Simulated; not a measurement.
# Ba2YO6Re, r2SCAN: a self-consistent calculation at fixed positions

Program: an electronic-structure code (development build), plane waves with its own PAW datasets. The cell is a slab in vacuum. It was generated, and needn't be a real material.

## Input

Lengths are in Å, energies in eV and positions fractional. Keys for the starting density, mixing and convergence are left out.

```yaml
crystal:
  lattice:
    - [5.932627, 0.0, 0.0]
    - [2.979858, -5.177207, 0.0]
    - [0.0, 0.0, 20.73732562]
  atoms:
    - { symbol: Ba, position: [0.465855, 0.455798, 0.52788695] }
    - { symbol: Ba, position: [0.789759, 0.789262, 0.40988892] }
    - { symbol: "Y", position: [0.791567, 0.804245, 0.59011108] }
    - { symbol: O, position: [0.290974, 0.298759, 0.41126104] }
    - { symbol: O, position: [0.460019, 0.958743, 0.53004751] }
    - { symbol: O, position: [0.950194, 0.963817, 0.53161633] }
    - { symbol: O, position: [0.790393, 0.291241, 0.41331599] }
    - { symbol: O, position: [0.95717, 0.450542, 0.53025711] }
    - { symbol: O, position: [0.291874, 0.789205, 0.41218734] }
    - { symbol: Re, position: [0.129352, 0.123972, 0.47076432] }
kpoints:
  mp_grid: { grid: [4, 4, 1], shift: [0.5, 0.5, 0.0] }
magnetization:
  spin_polarized: true
scf:
  occupations: { method: fermi_dirac }
hamiltonian:
  pseudopotentials: { kind: paw }
  xc: r2scan
efield:
  axis: 3
  dipole_correction: true
basis:
  ecutwfc: 500
```

## Result

- Free energy: -30085.5811 eV per cell, -3008.5581 eV per atom (its zero depends on the PAW datasets)
- Energy extrapolated to zero smearing: -30085.5026 eV per cell
- Valence electrons: 82
- k-points at the start of the run: 8
- Spin: collinear
- Total spin moment of the cell: about 2.0 μB

Electrons near each atom are the smooth valence density's integral over a sphere (radii in Å: Ba 1.40, Y 1.40, O 0.95, Re 1.40). The spheres may overlap, only waves up to 11 Å⁻¹ are summed, and the values aren't ionic charges. The spin moments are the program's own, from other spheres that don't overlap.

| Atom | Electrons | Spin moment, μB |
|---|---|---|
| Ba 1 | 7.33 | 0.01 |
| Ba 2 | 7.28 | 0.00 |
| Y 3 | 9.13 | 0.04 |
| O 4 | 5.49 | 0.02 |
| O 5 | 5.69 | 0.01 |
| O 6 | 5.70 | 0.00 |
| O 7 | 5.50 | 0.01 |
| O 8 | 5.67 | 0.01 |
| O 9 | 5.50 | -0.01 |
| Re 10 | 13.38 | 0.78 |

Long-wave Fourier components of the smooth valence density, as its integral over the cell times exp(-iG·r), in electrons:

| h k l | d, Å | Re | Im |
|---|---|---|---|
| 0 0 1 | 20.737 | -74.3 | -6.51 |
| 0 0 2 | 10.369 | 54.1 | 10.4 |
| 0 0 3 | 6.912 | -28.9 | -9.62 |
| 0 0 4 | 5.184 | 6.56 | 4.21 |
| 0 1 0 | 5.177 | 10.1 | -0.66 |
| 1 1 0 | 5.153 | -6.41 | -6.45 |
| 1 0 0 | 5.142 | 9.13 | 0.42 |
| 0 1 1 | 5.023 | -14.3 | 1.91 |
| 0 1 -1 | 5.023 | -4.60 | 1.74 |
| 1 1 1 | 5.001 | 1.11 | 4.07 |
| 1 1 -1 | 5.001 | 9.35 | 10.0 |
| 1 0 1 | 4.991 | -14.0 | 0.37 |
| 1 0 -1 | 4.991 | -3.27 | 1.12 |
| 0 1 2 | 4.632 | 16.3 | -4.51 |

This state isn't known to be the ground state.
